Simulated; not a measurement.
# Cu2ZnSnS4, a composed functional: a self-consistent calculation at fixed positions

Program: an electronic-structure code (development build), plane waves with its own PAW datasets. The cell is strained, with displaced atoms. It was generated, and needn't be a real material.

## Input

Lengths are in Å, energies in eV and positions fractional. Keys for the starting density, mixing and convergence are left out.

```yaml
crystal:
  lattice:
    - [-0.025386, 5.526929, -0.048389]
    - [5.437739, -0.025386, -0.070207]
    - [2.776262, 2.799076, -5.455138]
  atoms:
    - { symbol: Cu, position: [0.991314, 0.030376, 0.996864], spin: 1.0 }
    - { symbol: Cu, position: [0.746078, 0.23345, 0.521623], spin: 1.0 }
    - { symbol: Zn, position: [0.293119, 0.817065, 0.44123] }
    - { symbol: Sn, position: [0.463352, 0.515027, 0.028667] }
    - { symbol: S, position: [0.417106, 0.898531, 0.727522] }
    - { symbol: S, position: [0.070961, 0.134943, 0.271439] }
    - { symbol: S, position: [0.919997, 0.387251, 0.757423] }
    - { symbol: S, position: [0.659744, 0.617215, 0.241673] }
kpoints:
  mp_grid: { grid: [4, 4, 4], shift: [0.5, 0.5, 0.5] }
magnetization:
  spin_polarized: true
scf:
  occupations: { method: fermi_dirac }
hamiltonian:
  pseudopotentials: { kind: paw }
  xc: { exchange: { rpbe: 0.66, b88: 0.34 }, correlation: pbe }
basis:
  ecutwfc: 420
```

## Result

- Free energy: -26249.8270 eV per cell, -3281.2284 eV per atom (its zero depends on the PAW datasets)
- Energy extrapolated to zero smearing: -26249.8249 eV per cell
- Valence electrons: 88
- k-points at the start of the run: 32
- Spin: collinear, with every site's spin moment under 0.01 μB

Electrons near each atom are the smooth valence density's integral over a sphere (radii in Å: Cu 1.40, Zn 1.40, Sn 1.40, S 1.32). The spheres may overlap, only waves up to 11 Å⁻¹ are summed, and the values aren't ionic charges.

| Atom | Electrons |
|---|---|
| Cu 1 | 18.77 |
| Cu 2 | 19.01 |
| Zn 3 | 11.21 |
| Sn 4 | 12.39 |
| S 5 | 5.61 |
| S 6 | 5.55 |
| S 7 | 5.42 |
| S 8 | 5.46 |

Long-wave Fourier components of the smooth valence density, as its integral over the cell times exp(-iG·r), in electrons:

| h k l | d, Å | Re | Im |
|---|---|---|---|
| 0 0 1 | 5.394 | 0.77 | -2.97 |
| 1 0 1 | 4.954 | 5.09 | -6.60 |
| 0 1 1 | 4.906 | 4.98 | 7.45 |
| 1 0 0 | 4.883 | 4.88 | 7.37 |
| 0 1 0 | 4.805 | 11.5 | -10.4 |
| 1 -1 0 | 3.894 | -0.92 | 8.54 |
| 1 1 1 | 3.857 | 0.21 | -1.72 |
| 1 1 2 | 3.184 | 48.4 | 6.28 |
| 1 -1 -1 | 3.166 | 45.9 | 17.2 |
| 1 -1 1 | 3.148 | 44.2 | -5.02 |
| 1 1 0 | 3.092 | 42.3 | -15.0 |
| 1 0 2 | 3.039 | 13.0 | 9.65 |
| 0 1 2 | 3.036 | 3.63 | -4.81 |
| 1 0 -1 | 2.990 | 13.5 | -8.94 |

This state isn't known to be the ground state.
